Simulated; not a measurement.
# PbTe, PBE: a self-consistent calculation at fixed positions

Program: an electronic-structure code (development build), plane waves with its own PAW datasets. The cell matches entry 9011357 of the Crystallography Open Database, at 0.996 times its volume per atom.

## Input

Lengths are in Å, energies in eV and positions fractional. Keys for the starting density, mixing and convergence are left out.

```yaml
crystal:
  lattice:
    - [0.0, 3.215005, 3.215005]
    - [3.215005, 0.0, 3.215005]
    - [3.215005, 3.215005, 0.0]
  atoms:
    - { symbol: Pb, position: [0.0, 0.0, 0.0] }
    - { symbol: Te, position: [0.5, 0.5, 0.5] }
kpoints:
  mp_grid: { grid: [5, 5, 5], shift: [0.0, 0.0, 0.0] }
magnetization:
  spin_polarized: false
scf:
  occupations: { method: fermi_dirac }
  lower_state_search: "off"
hamiltonian:
  pseudopotentials: { kind: paw }
  xc: pbe
basis:
  ecutwfc: 420
```

## Result

- Free energy: -18887.1504 eV per cell, -9443.5752 eV per atom (its zero depends on the PAW datasets)
- Energy extrapolated to zero smearing: -18887.1500 eV per cell
- Valence electrons: 30
- k-points at the start of the run: 10
- Spin: not polarised

Electrons near each atom are the smooth valence density's integral over a sphere (radii in Å: Pb 1.40, Te 1.40). The spheres may overlap, only waves up to 11 Å⁻¹ are summed, and the values aren't ionic charges.

| Atom | Electrons |
|---|---|
| Pb 1 | 11.89 |
| Te 2 | 14.12 |

Long-wave Fourier components of the smooth valence density, as its integral over the cell times exp(-iG·r), in electrons:

| h k l | d, Å | Re | Im |
|---|---|---|---|
| 0 1 0 | 3.712 | -2.09 | 0.00 |
| 1 0 0 | 3.712 | -2.09 | 0.00 |
| 0 0 1 | 3.712 | -2.09 | 0.00 |
| 1 1 1 | 3.712 | -2.09 | 0.00 |
| 0 1 1 | 3.215 | 17.9 | 0.00 |
| 1 0 1 | 3.215 | 17.9 | 0.00 |
| 1 1 0 | 3.215 | 17.9 | 0.00 |
| 1 -1 0 | 2.273 | 12.3 | 0.00 |
| 0 1 -1 | 2.273 | 12.3 | 0.00 |
| 1 0 -1 | 2.273 | 12.3 | 0.00 |
| 1 2 1 | 2.273 | 12.3 | 0.00 |
| 2 1 1 | 2.273 | 12.3 | 0.00 |
| 1 1 2 | 2.273 | 12.3 | 0.00 |
| 0 2 1 | 1.939 | -1.64 | 0.00 |

This state isn't known to be the ground state.
